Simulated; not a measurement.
# EuCuMn3, r2SCAN +U: a self-consistent calculation at fixed positions

Program: an electronic-structure code (development build), plane waves with its own PAW datasets. The cell is a known structure type with other elements put in, at an estimated volume. It was generated, and needn't be a real material.

## Input

Lengths are in Å, energies in eV and positions fractional. Keys for the starting density, mixing and convergence are left out.

```yaml
crystal:
  lattice:
    - [0.0, 4.11120917, 0.0]
    - [4.11120917, 0.0, 0.0]
    - [2.05560509, 2.05560509, -5.15954905]
  atoms:
    - { symbol: Eu, position: [0.1352, 0.1352, 0.7296] }
    - { symbol: Cu, position: [0.52181, 0.52181, 0.95638] }
    - { symbol: Mn, position: [0.884, 0.384, 0.232] }
    - { symbol: Mn, position: [0.384, 0.884, 0.232] }
    - { symbol: Mn, position: [0.75099, 0.75099, 0.49802] }
kpoints:
  mp_grid: { grid: [5, 5, 4], shift: [0.0, 0.0, 0.0] }
magnetization:
  spin_polarized: true
scf:
  occupations: { method: fermi_dirac }
hamiltonian:
  pseudopotentials: { kind: paw }
  xc: r2scan
  hubbard:
    projectors: all-electron-ortho-atomic
    sites:
      - { species: Cu, l: d, u_eff: 2.52 }
      - { species: Eu, l: f, u_eff: 2.73 }
      - { species: Mn, l: d, u_eff: 6.18 }
basis:
  ecutwfc: 500
```

## Result

- Free energy: -27116.5097 eV per cell, -5423.3019 eV per atom (its zero depends on the PAW datasets)
- Energy extrapolated to zero smearing: -27116.4580 eV per cell
- Valence electrons: 81
- k-points at the start of the run: 51 (the crystal's symmetry wasn't imposed)
- Spin: collinear
- Total spin moment of the cell: about 12.7 μB

Electrons near each atom are the smooth valence density's integral over a sphere (radii in Å: Eu 1.40, Cu 1.40, Mn 1.40). The spheres may overlap, only waves up to 11 Å⁻¹ are summed, and the values aren't ionic charges. The spin moments are the program's own, from other spheres that don't overlap.

| Atom | Electrons | Spin moment, μB |
|---|---|---|
| Eu 1 | 14.97 | 6.95 |
| Cu 2 | 18.90 | 0.07 |
| Mn 3 | 14.28 | 4.40 |
| Mn 4 | 14.28 | 4.40 |
| Mn 5 | 14.42 | -4.21 |

Long-wave Fourier components of the smooth valence density, as its integral over the cell times exp(-iG·r), in electrons:

| h k l | d, Å | Re | Im |
|---|---|---|---|
| 0 0 1 | 5.160 | 4.81 | -7.64 |
| 0 1 1 | 3.819 | -8.09 | -5.06 |
| 1 0 1 | 3.819 | -8.09 | -5.06 |
| 0 1 0 | 3.819 | -8.09 | 5.06 |
| 1 0 0 | 3.819 | -8.09 | 5.06 |
| 1 -1 0 | 2.907 | 13.8 | 0.00 |
| 1 1 1 | 2.907 | 13.8 | 0.00 |
| 0 1 2 | 2.638 | -19.9 | 8.78 |
| 1 0 2 | 2.638 | -19.9 | 8.78 |
| 0 1 -1 | 2.638 | -19.9 | -8.78 |
| 1 0 -1 | 2.638 | -19.9 | -8.78 |
| 0 0 2 | 2.580 | -5.58 | 1.03 |
| 1 1 2 | 2.533 | 0.65 | 29.8 |
| 1 -1 1 | 2.533 | 0.65 | 29.8 |

This state isn't known to be the ground state.
